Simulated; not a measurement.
# Ge2Ca3La, RPBE: a self-consistent calculation at fixed positions

Program: an electronic-structure code (development build), plane waves with its own PAW datasets. The cell is a crystal's, with a point defect. It was generated, and needn't be a real material.

## Input

Lengths are in Å, energies in eV and positions fractional. Keys for the starting density, mixing and convergence are left out.

```yaml
crystal:
  lattice:
    - [2.748678, 4.761046, -0.000667]
    - [-2.751865, 4.762886, 0.00224]
    - [-0.003786, 0.001183, 7.161606]
  atoms:
    - { symbol: Ge, position: [0.284484, 0.377789, 0.267823] }
    - { symbol: Ge, position: [0.673035, 0.666752, 0.775882] }
    - { symbol: Ca, position: [0.972418, 0.020113, 0.036221] }
    - { symbol: La, position: [0.992312, 0.01996, 0.518551] }
    - { symbol: Ca, position: [0.361012, 0.296586, 0.802835] }
    - { symbol: Ca, position: [0.635417, 0.678916, 0.310099] }
kpoints:
  mp_grid: { grid: [4, 4, 3], shift: [0.0, 0.0, 0.0] }
magnetization:
  spin_polarized: false
scf:
  occupations: { method: tetrahedron }
  lower_state_search: "off"
hamiltonian:
  pseudopotentials: { kind: paw }
  xc: rpbe
basis:
  ecutwfc: 420
```

## Result

- Free energy: -20327.2069 eV per cell, -3387.8678 eV per atom (its zero depends on the PAW datasets)
- Valence electrons: 69
- k-points at the start of the run: 26
- Spin: not polarised

Electrons near each atom are the smooth valence density's integral over a sphere (radii in Å: Ge 1.40, Ca 1.40, La 1.40). The spheres may overlap, only waves up to 11 Å⁻¹ are summed, and the values aren't ionic charges.

| Atom | Electrons |
|---|---|
| Ge 1 | 12.73 |
| Ge 2 | 12.72 |
| Ca 3 | 8.39 |
| La 4 | 8.19 |
| Ca 5 | 8.39 |
| Ca 6 | 8.43 |

Long-wave Fourier components of the smooth valence density, as its integral over the cell times exp(-iG·r), in electrons:

| h k l | d, Å | Re | Im |
|---|---|---|---|
| 0 0 1 | 7.162 | -0.08 | -0.88 |
| 0 1 0 | 4.765 | -5.61 | -0.18 |
| 1 1 0 | 4.762 | -5.28 | -0.74 |
| 1 0 0 | 4.762 | -3.56 | 0.43 |
| 0 1 1 | 3.969 | -4.28 | 0.48 |
| 1 0 -1 | 3.967 | 11.2 | 3.67 |
| 1 1 1 | 3.966 | 8.05 | 0.33 |
| 0 1 -1 | 3.965 | 6.81 | -4.57 |
| 1 1 -1 | 3.965 | -7.45 | 4.30 |
| 1 0 1 | 3.964 | -10.4 | -3.44 |
| 0 0 2 | 3.581 | -19.6 | 10.1 |
| 0 1 2 | 2.864 | 20.4 | -10.5 |
| 1 0 -2 | 2.863 | 19.9 | 11.8 |
| 1 1 2 | 2.862 | 23.0 | -9.38 |

This state isn't known to be the ground state.
